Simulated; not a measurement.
# Sn2Ca4Au7, a composed functional: a self-consistent calculation at fixed positions

Program: an electronic-structure code (development build), plane waves with its own PAW datasets. The cell is a known structure type with other elements put in, at an estimated volume. It was generated, and needn't be a real material.

## Input

Lengths are in Å, energies in eV and positions fractional. Keys for the starting density, mixing and convergence are left out.

```yaml
crystal:
  lattice:
    - [6.232411, 0.0, 0.0]
    - [-3.116205, 5.397427, 0.0]
    - [-3.116205, 1.799142, 8.885992]
  atoms:
    - { symbol: Sn, position: [0.4507, 0.5493, 0.3521] }
    - { symbol: Sn, position: [0.5493, 0.4507, 0.6479] }
    - { symbol: Ca, position: [0.8122, 0.1878, 0.4366] }
    - { symbol: Ca, position: [0.1878, 0.8122, 0.5634] }
    - { symbol: Au, position: [0.0, 0.0, 0.0] }
    - { symbol: Au, position: [0.7867, 0.2133, 0.7688] }
    - { symbol: Au, position: [0.7867, 0.8046, 0.7688] }
    - { symbol: Au, position: [0.1954, 0.2133, 0.7688] }
    - { symbol: Au, position: [0.2133, 0.7867, 0.2312] }
    - { symbol: Au, position: [0.8046, 0.7867, 0.2312] }
    - { symbol: Au, position: [0.2133, 0.1954, 0.2312] }
    - { symbol: Ca, position: [0.6848, 0.3152, 0.0544] }
    - { symbol: Ca, position: [0.3152, 0.6848, 0.9456] }
kpoints:
  mp_grid: { grid: [4, 4, 2], shift: [0.5, 0.5, 0.0] }
magnetization:
  spin_polarized: false
scf:
  occupations: { method: fermi_dirac }
  lower_state_search: "off"
hamiltonian:
  pseudopotentials: { kind: paw }
  xc: { exchange: r2scan, correlation: pbe }
basis:
  ecutwfc: 500
```

## Result

- Free energy: -111495.8839 eV per cell, -8576.6065 eV per atom (its zero depends on the PAW datasets)
- Energy extrapolated to zero smearing: -111495.7920 eV per cell
- Valence electrons: 201
- k-points at the start of the run: 12
- Spin: not polarised

Electrons near each atom are the smooth valence density's integral over a sphere (radii in Å: Sn 1.40, Ca 1.40, Au 1.40). The spheres may overlap, only waves up to 11 Å⁻¹ are summed, and the values aren't ionic charges.

| Atom | Electrons |
|---|---|
| Sn 1 | 12.89 |
| Sn 2 | 12.89 |
| Ca 3 | 8.31 |
| Ca 4 | 8.31 |
| Au 5 | 18.41 |
| Au 6 | 18.28 |
| Au 7 | 18.28 |
| Au 8 | 18.28 |
| Au 9 | 18.28 |
| Au 10 | 18.28 |
| Au 11 | 18.28 |
| Ca 12 | 8.31 |
| Ca 13 | 8.31 |

Long-wave Fourier components of the smooth valence density, as its integral over the cell times exp(-iG·r), in electrons:

| h k l | d, Å | Re | Im |
|---|---|---|---|
| 0 0 1 | 8.886 | 15.4 | 0.00 |
| 1 0 0 | 5.290 | 19.5 | 0.00 |
| 1 -1 -1 | 5.290 | 19.5 | 0.00 |
| 0 1 0 | 5.290 | 19.5 | 0.00 |
| 0 1 1 | 5.003 | 47.5 | 0.00 |
| 1 0 -1 | 5.003 | 47.5 | 0.00 |
| 1 -1 0 | 5.003 | 47.5 | 0.00 |
| 0 0 2 | 4.443 | -58.0 | 0.00 |
| 0 1 -1 | 4.194 | -6.10 | 0.00 |
| 1 0 1 | 4.194 | -6.10 | 0.00 |
| 1 -1 -2 | 4.194 | -6.12 | 0.00 |
| 0 1 2 | 3.793 | -0.91 | 0.00 |
| 1 0 -2 | 3.793 | -0.91 | 0.00 |
| 1 -1 1 | 3.793 | -0.90 | 0.00 |

This state isn't known to be the ground state.
